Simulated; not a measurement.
# KRb4P3, a composed functional: a self-consistent calculation at fixed positions

Program: an electronic-structure code (development build), plane waves with its own PAW datasets. The cell is a known structure type with other elements put in, at an estimated volume. It was generated, and needn't be a real material.

## Input

Lengths are in Å, energies in eV and positions fractional. Keys for the starting density, mixing and convergence are left out.

```yaml
crystal:
  lattice:
    - [4.920815, 0.0, 0.0]
    - [-2.460407, 4.261556, 0.0]
    - [-2.460407, 1.420519, 13.330837]
  atoms:
    - { symbol: K, position: [0.5, 0.5, 0.5] }
    - { symbol: Rb, position: [0.09027, 0.90973, 0.27081] }
    - { symbol: Rb, position: [0.90973, 0.09027, 0.72919] }
    - { symbol: Rb, position: [0.30177, 0.69823, 0.90531] }
    - { symbol: Rb, position: [0.69823, 0.30177, 0.09469] }
    - { symbol: P, position: [0.22904, 0.77096, 0.68712] }
    - { symbol: P, position: [0.77096, 0.22904, 0.31288] }
    - { symbol: P, position: [0.0, 0.0, 0.0] }
kpoints:
  mp_grid: { grid: [3, 3, 1], shift: [0, 0, 0] }
magnetization:
  spin_polarized: false
scf:
  occupations: { method: fermi_dirac, width: 0.0442 }
hamiltonian:
  pseudopotentials: { kind: paw }
  xc: { preset: r2scan0, exx: 0.133 }
basis:
  ecutwfc: 500
```

## Result

The hybrid ran on the mesh above. Its free energy and density were then corrected to a 4×4×2 mesh, by adding the change that an r2SCAN run showed between the two meshes.

- Free energy: -16926.7601 eV per cell, -2115.8450 eV per atom (its zero depends on the PAW datasets)
- Valence electrons: 60
- k-points at the start of the run: 4
- Spin: not polarised

Electrons near each atom are the smooth valence density's integral over a sphere (radii in Å: K 1.40, Rb 1.40, P 1.39). The spheres may overlap, only waves up to 11 Å⁻¹ are summed, and the values aren't ionic charges.

| Atom | Electrons |
|---|---|
| K 1 | 7.80 |
| Rb 2 | 7.56 |
| Rb 3 | 7.56 |
| Rb 4 | 7.56 |
| Rb 5 | 7.56 |
| P 6 | 4.24 |
| P 7 | 4.24 |
| P 8 | 4.27 |

Long-wave Fourier components of the smooth valence density, as its integral over the cell times exp(-iG·r), in electrons:

| h k l | d, Å | Re | Im |
|---|---|---|---|
| 0 0 1 | 13.331 | 4.43 | 0.00 |
| 0 0 2 | 6.665 | -2.86 | 0.00 |
| 0 0 3 | 4.444 | 4.93 | 0.00 |
| 1 0 0 | 4.238 | 3.79 | 0.00 |
| 1 -1 -1 | 4.238 | 3.76 | 0.00 |
| 0 1 0 | 4.238 | 3.79 | 0.00 |
| 1 0 -1 | 4.168 | -0.82 | 0.00 |
| 1 -1 0 | 4.168 | -0.87 | 0.00 |
| 0 1 1 | 4.168 | -0.82 | 0.00 |
| 1 0 1 | 3.920 | 10.1 | 0.00 |
| 1 -1 -2 | 3.920 | 10.0 | 0.00 |
| 0 1 -1 | 3.920 | 10.1 | 0.00 |
| 1 -1 1 | 3.761 | -20.6 | 0.00 |
| 0 1 2 | 3.761 | -20.6 | 0.00 |

This state isn't known to be the ground state.
